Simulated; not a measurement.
# LiPtGa2, r2SCAN: a self-consistent calculation at fixed positions

Program: an electronic-structure code (development build), plane waves with its own PAW datasets. The cell is strained, with displaced atoms. It was generated, and needn't be a real material.

## Input

Lengths are in Å, energies in eV and positions fractional. Keys for the starting density, mixing and convergence are left out.

```yaml
crystal:
  lattice:
    - [-0.043656, 3.125196, 3.119635]
    - [2.962427, 0.088011, 2.987969]
    - [3.042182, 3.073284, 0.008256]
  atoms:
    - { symbol: Li, position: [0.006515, 0.01085, 0.970071] }
    - { symbol: Pt, position: [0.471871, 0.516844, 0.49535] }
    - { symbol: Ga, position: [0.239338, 0.25461, 0.249761] }
    - { symbol: Ga, position: [0.767594, 0.761858, 0.751113] }
kpoints:
  mp_grid: { grid: [5, 5, 5], shift: [0.0, 0.5, 0.0] }
magnetization:
  spin_polarized: false
scf:
  occupations: { method: cold, width: 0.029 }
  lower_state_search: "off"
hamiltonian:
  pseudopotentials: { kind: paw }
  xc: r2scan
basis:
  ecutwfc: 500
```

## Result

- Free energy: -20324.9205 eV per cell, -5081.2301 eV per atom (its zero depends on the PAW datasets)
- Energy extrapolated to zero smearing: -20324.9204 eV per cell
- Valence electrons: 47
- k-points at the start of the run: 63
- Spin: not polarised

Electrons near each atom are the smooth valence density's integral over a sphere (radii in Å: Li 1.40, Pt 1.40, Ga 1.40). The spheres may overlap, only waves up to 11 Å⁻¹ are summed, and the values aren't ionic charges.

| Atom | Electrons |
|---|---|
| Li 1 | 3.06 |
| Pt 2 | 17.26 |
| Ga 3 | 12.23 |
| Ga 4 | 12.23 |

Long-wave Fourier components of the smooth valence density, as its integral over the cell times exp(-iG·r), in electrons:

| h k l | d, Å | Re | Im |
|---|---|---|---|
| 1 0 0 | 3.600 | -8.61 | -2.37 |
| 1 1 1 | 3.531 | -12.6 | -0.92 |
| 0 0 1 | 3.520 | -10.3 | 0.03 |
| 0 1 0 | 3.398 | -9.61 | 1.13 |
| 1 0 1 | 3.053 | -5.57 | 3.01 |
| 1 1 0 | 3.045 | -5.28 | 1.91 |
| 0 1 1 | 3.022 | -5.43 | 0.39 |
| 2 1 1 | 2.208 | 23.2 | 0.66 |
| 1 0 -1 | 2.191 | 23.5 | 0.45 |
| 1 1 2 | 2.162 | 23.1 | 0.17 |
| 1 -1 0 | 2.134 | 22.7 | 2.43 |
| 0 1 -1 | 2.108 | 22.6 | -2.01 |
| 1 2 1 | 2.102 | 22.5 | -1.85 |
| 2 1 0 | 1.879 | -6.63 | -1.34 |

This state isn't known to be the ground state.
